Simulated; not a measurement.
# TlTiO3, r2SCAN: a self-consistent calculation at fixed positions

Program: an electronic-structure code (development build), plane waves with its own PAW datasets. The cell is a known structure type with other elements put in, at an estimated volume. It was generated, and needn't be a real material.

## Input

Lengths are in Å, energies in eV and positions fractional. Keys for the starting density, mixing and convergence are left out.

```yaml
crystal:
  lattice:
    - [3.880408, 0.0, 0.0]
    - [0.0, 3.880408, 0.0]
    - [0.0, 0.0, 4.155374]
  atoms:
    - { symbol: Tl, position: [0.0, 0.0, 0.0] }
    - { symbol: Ti, position: [0.5, 0.5, 0.54] }
    - { symbol: O, position: [0.5, 0.5, 0.118] }
    - { symbol: O, position: [0.5, 0.0, 0.621] }
    - { symbol: O, position: [0.0, 0.5, 0.621] }
kpoints:
  mp_grid: { grid: [5, 5, 4], shift: [0.0, 0.0, 0.0] }
magnetization:
  spin_polarized: false
scf:
  occupations: { method: tetrahedron }
  lower_state_search: "off"
hamiltonian:
  pseudopotentials: { kind: paw }
  xc: r2scan
basis:
  ecutwfc: 500
```

## Result

- Free energy: -15671.7060 eV per cell, -3134.3412 eV per atom (its zero depends on the PAW datasets)
- Valence electrons: 43
- k-points at the start of the run: 18
- Spin: not polarised

Electrons near each atom are the smooth valence density's integral over a sphere (radii in Å: Tl 1.40, Ti 1.40, O 0.95). The spheres may overlap, only waves up to 11 Å⁻¹ are summed, and the values aren't ionic charges.

| Atom | Electrons |
|---|---|
| Tl 1 | 11.09 |
| Ti 2 | 12.06 |
| O 3 | 5.70 |
| O 4 | 5.72 |
| O 5 | 5.72 |

Long-wave Fourier components of the smooth valence density, as its integral over the cell times exp(-iG·r), in electrons:

| h k l | d, Å | Re | Im |
|---|---|---|---|
| 0 0 1 | 4.155 | -3.24 | 5.80 |
| 0 1 0 | 3.880 | -4.93 | 0.00 |
| 1 0 0 | 3.880 | -4.93 | 0.00 |
| 0 1 1 | 2.836 | 9.93 | 1.24 |
| 0 1 -1 | 2.836 | 9.93 | -1.24 |
| 1 0 1 | 2.836 | 9.93 | 1.24 |
| 1 0 -1 | 2.836 | 9.93 | -1.24 |
| 1 1 0 | 2.744 | 8.62 | 0.00 |
| 1 -1 0 | 2.744 | 8.62 | 0.00 |
| 1 1 1 | 2.290 | 7.32 | -6.03 |
| 1 1 -1 | 2.290 | 7.32 | 6.03 |
| 1 -1 1 | 2.290 | 7.32 | -6.03 |
| 1 -1 -1 | 2.290 | 7.32 | 6.03 |
| 0 0 2 | 2.078 | 9.13 | -12.0 |

This state isn't known to be the ground state.
